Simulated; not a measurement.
# Zr2W4, a composed functional: a self-consistent calculation at fixed positions

Program: an electronic-structure code (development build), plane waves with its own PAW datasets. The cell is a known structure type with other elements put in, at an estimated volume. It was generated, and needn't be a real material.

## Input

Lengths are in Å, energies in eV and positions fractional. Keys for the starting density, mixing and convergence are left out.

```yaml
crystal:
  lattice:
    - [0.0, 3.711641, 3.711641]
    - [3.711641, 0.0, 3.711641]
    - [3.711641, 3.711641, 0.0]
  atoms:
    - { symbol: Zr, position: [0.0, 0.0, 0.0] }
    - { symbol: Zr, position: [0.25, 0.25, 0.25] }
    - { symbol: W, position: [0.625, 0.625, 0.625] }
    - { symbol: W, position: [0.125, 0.625, 0.625] }
    - { symbol: W, position: [0.625, 0.625, 0.125] }
    - { symbol: W, position: [0.625, 0.125, 0.625] }
kpoints:
  mp_grid: { grid: [3, 3, 3], shift: [0, 0, 0] }
magnetization:
  spin_polarized: false
scf:
  occupations: { method: fermi_dirac, width: 0.047 }
hamiltonian:
  pseudopotentials: { kind: paw }
  xc: { exchange: pbesol, correlation: pbesol, exx: { coeff: 0.11 } }
basis:
  ecutwfc: 420
```

## Result

The hybrid ran on the mesh above. Its free energy and density were then corrected to a 4×4×4 mesh, by adding the change that a PBEsol run showed between the two meshes.

- Free energy: -49359.5288 eV per cell, -8226.5881 eV per atom (its zero depends on the PAW datasets)
- Valence electrons: 80
- k-points at the start of the run: 4
- Spin: not polarised

Electrons near each atom are the smooth valence density's integral over a sphere (radii in Å: Zr 1.40, W 1.40). The spheres may overlap, only waves up to 11 Å⁻¹ are summed, and the values aren't ionic charges.

| Atom | Electrons |
|---|---|
| Zr 1 | 10.13 |
| Zr 2 | 10.13 |
| W 3 | 12.92 |
| W 4 | 12.92 |
| W 5 | 12.92 |
| W 6 | 12.92 |

Long-wave Fourier components of the smooth valence density, as its integral over the cell times exp(-iG·r), in electrons:

| h k l | d, Å | Re | Im |
|---|---|---|---|
| 1 1 1 | 4.286 | -5.96 | -5.96 |
| 0 0 1 | 4.286 | -5.96 | 5.96 |
| 0 1 0 | 4.286 | -5.96 | 5.96 |
| 1 0 0 | 4.286 | -5.96 | 5.96 |
| 1 1 2 | 2.624 | 9.92 | 0.00 |
| 1 -1 0 | 2.624 | 9.92 | 0.00 |
| 0 1 -1 | 2.624 | 9.92 | 0.00 |
| 1 0 -1 | 2.624 | 9.92 | 0.00 |
| 1 2 1 | 2.624 | 9.92 | 0.00 |
| 2 1 1 | 2.624 | 9.92 | 0.00 |
| 0 2 1 | 2.238 | 10.6 | 10.6 |
| 1 2 2 | 2.238 | 10.6 | -10.6 |
| 2 0 1 | 2.238 | 10.6 | 10.6 |
| 2 1 2 | 2.238 | 10.6 | -10.6 |

This state isn't known to be the ground state.
